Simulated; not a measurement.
# SrAs3, r2SCAN: a self-consistent calculation at fixed positions

Program: an electronic-structure code (development build), plane waves with its own PAW datasets. The cell is a known structure type with other elements put in, then strained and with its atoms displaced. It was generated, and needn't be a real material.

## Input

Lengths are in Å, energies in eV and positions fractional. Keys for the starting density, mixing and convergence are left out.

```yaml
crystal:
  lattice:
    - [-0.025741, 4.240672, -0.006838]
    - [4.175658, -0.025741, -0.012536]
    - [2.089546, 2.115422, -4.838651]
  atoms:
    - { symbol: Sr, position: [0.992874, 0.980233, 0.015963] }
    - { symbol: As, position: [0.436302, 0.456847, 0.072926] }
    - { symbol: As, position: [0.737024, 0.249922, 0.52079] }
    - { symbol: As, position: [0.26617, 0.711308, 0.514245] }
kpoints:
  mp_grid: { grid: [5, 5, 4], shift: [0.5, 0.0, 0.5] }
magnetization:
  spin_polarized: false
scf:
  occupations: { method: fermi_dirac }
  lower_state_search: "off"
hamiltonian:
  pseudopotentials: { kind: paw }
  xc: r2scan
basis:
  ecutwfc: 500
```

## Result

- Free energy: -18149.6580 eV per cell, -4537.4145 eV per atom (its zero depends on the PAW datasets)
- Energy extrapolated to zero smearing: -18149.6229 eV per cell
- Valence electrons: 55
- k-points at the start of the run: 50
- Spin: not polarised

Electrons near each atom are the smooth valence density's integral over a sphere (radii in Å: Sr 1.40, As 1.40). The spheres may overlap, only waves up to 11 Å⁻¹ are summed, and the values aren't ionic charges.

| Atom | Electrons |
|---|---|
| Sr 1 | 8.21 |
| As 2 | 13.97 |
| As 3 | 13.87 |
| As 4 | 13.87 |

Long-wave Fourier components of the smooth valence density, as the integral over the cell of the density times exp(-iG·r), in electrons:

| h k l | d, Å | Re | Im |
|---|---|---|---|
| 0 0 1 | 4.829 | -6.61 | -3.52 |
| 1 0 1 | 3.887 | -3.94 | 0.12 |
| 1 0 0 | 3.878 | -6.80 | -4.20 |
| 0 1 1 | 3.841 | -2.13 | 2.31 |
| 0 1 0 | 3.824 | -7.97 | -2.67 |
| 1 -1 0 | 2.994 | -4.94 | 3.53 |
| 1 1 1 | 2.957 | -5.65 | 2.38 |
| 1 0 2 | 2.568 | -5.00 | 4.02 |
| 1 0 -1 | 2.560 | -0.20 | -6.10 |
| 0 1 2 | 2.557 | -6.33 | 5.40 |
| 1 -1 -1 | 2.547 | 28.4 | 4.62 |
| 1 -1 1 | 2.542 | 28.9 | -7.68 |
| 0 1 -1 | 2.542 | -1.33 | -4.71 |
| 1 1 2 | 2.529 | 29.8 | -4.13 |

This state isn't known to be the ground state.
